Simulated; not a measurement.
# C6Al4Zr3, PBE: a self-consistent calculation at fixed positions

Program: an electronic-structure code (development build), plane waves with its own PAW datasets. The cell is a slab in vacuum. It was generated, and needn't be a real material.

## Input

Lengths are in Å, energies in eV and positions fractional. Keys for the starting density, mixing and convergence are left out.

```yaml
crystal:
  lattice:
    - [16.856691, 0.0, 0.0]
    - [-0.22537, -3.295548, 0.0]
    - [0.0, 0.0, 13.120813]
  atoms:
    - { symbol: C, position: [0.997886, 0.103379, 0.041833] }
    - { symbol: Al, position: [0.604476, 0.929591, 0.1589] }
    - { symbol: C, position: [0.154695, 0.67509, 0.12364] }
    - { symbol: Zr, position: [0.751692, 0.959341, 0.024292] }
    - { symbol: C, position: [0.655784, 0.422479, 0.091406] }
    - { symbol: Al, position: [0.337294, 0.759739, 0.139373] }
    - { symbol: C, position: [0.818891, 0.026154, 0.17778] }
    - { symbol: C, position: [0.486038, 0.848808, 0.154865] }
    - { symbol: Al, position: [0.218672, 0.214501, 0.060012] }
    - { symbol: C, position: [0.333937, 0.26327, 0.068243] }
    - { symbol: Al, position: [0.461372, 0.313246, 0.074265] }
    - { symbol: Zr, position: [0.909876, 0.558295, 0.105733] }
    - { symbol: Zr, position: [0.068858, 0.142938, 0.194038] }
kpoints:
  mp_grid: { grid: [1, 6, 1], shift: [0.5, 0.5, 0.0] }
magnetization:
  spin_polarized: false
scf:
  occupations: { method: fermi_dirac }
  lower_state_search: "off"
hamiltonian:
  pseudopotentials: { kind: paw }
  xc: pbe
basis:
  ecutwfc: 420
```

## Result

- Free energy: -16192.1970 eV per cell, -1245.5536 eV per atom (its zero depends on the PAW datasets)
- Energy extrapolated to zero smearing: -16192.0480 eV per cell
- Valence electrons: 72
- k-points at the start of the run: 3
- Spin: not polarised

Electrons near each atom are the smooth valence density's integral over a sphere (radii in Å: C 1.06, Al 1.40, Zr 1.40). The spheres may overlap, only waves up to 11 Å⁻¹ are summed, and the values aren't ionic charges.

| Atom | Electrons |
|---|---|
| C 1 | 3.38 |
| Al 2 | 2.38 |
| C 3 | 3.58 |
| Zr 4 | 9.93 |
| C 5 | 3.58 |
| Al 6 | 2.58 |
| C 7 | 3.34 |
| C 8 | 3.71 |
| Al 9 | 2.37 |
| C 10 | 3.94 |
| Al 11 | 2.44 |
| Zr 12 | 9.99 |
| Zr 13 | 9.96 |

Long-wave Fourier components of the smooth valence density, as its integral over the cell times exp(-iG·r), in electrons:

| h k l | d, Å | Re | Im |
|---|---|---|---|
| 1 0 0 | 16.817 | 14.3 | 8.81 |
| 0 0 1 | 13.121 | 49.9 | -40.5 |
| 1 0 1 | 10.345 | 8.11 | -1.00 |
| 1 0 -1 | 10.345 | 7.03 | 19.6 |
| 2 0 0 | 8.409 | 0.74 | 1.88 |
| 2 0 1 | 7.080 | -5.38 | -2.12 |
| 2 0 -1 | 7.080 | -2.51 | 10.7 |
| 0 0 2 | 6.560 | 9.47 | -44.6 |
| 1 0 2 | 6.112 | -0.36 | 0.57 |
| 1 0 -2 | 6.112 | -5.95 | 17.6 |
| 3 0 0 | 5.606 | 1.38 | -9.13 |
| 2 0 2 | 5.172 | -8.66 | 2.69 |
| 2 0 -2 | 5.172 | -13.4 | 10.5 |
| 3 0 1 | 5.155 | -1.70 | -2.73 |

This state isn't known to be the ground state.
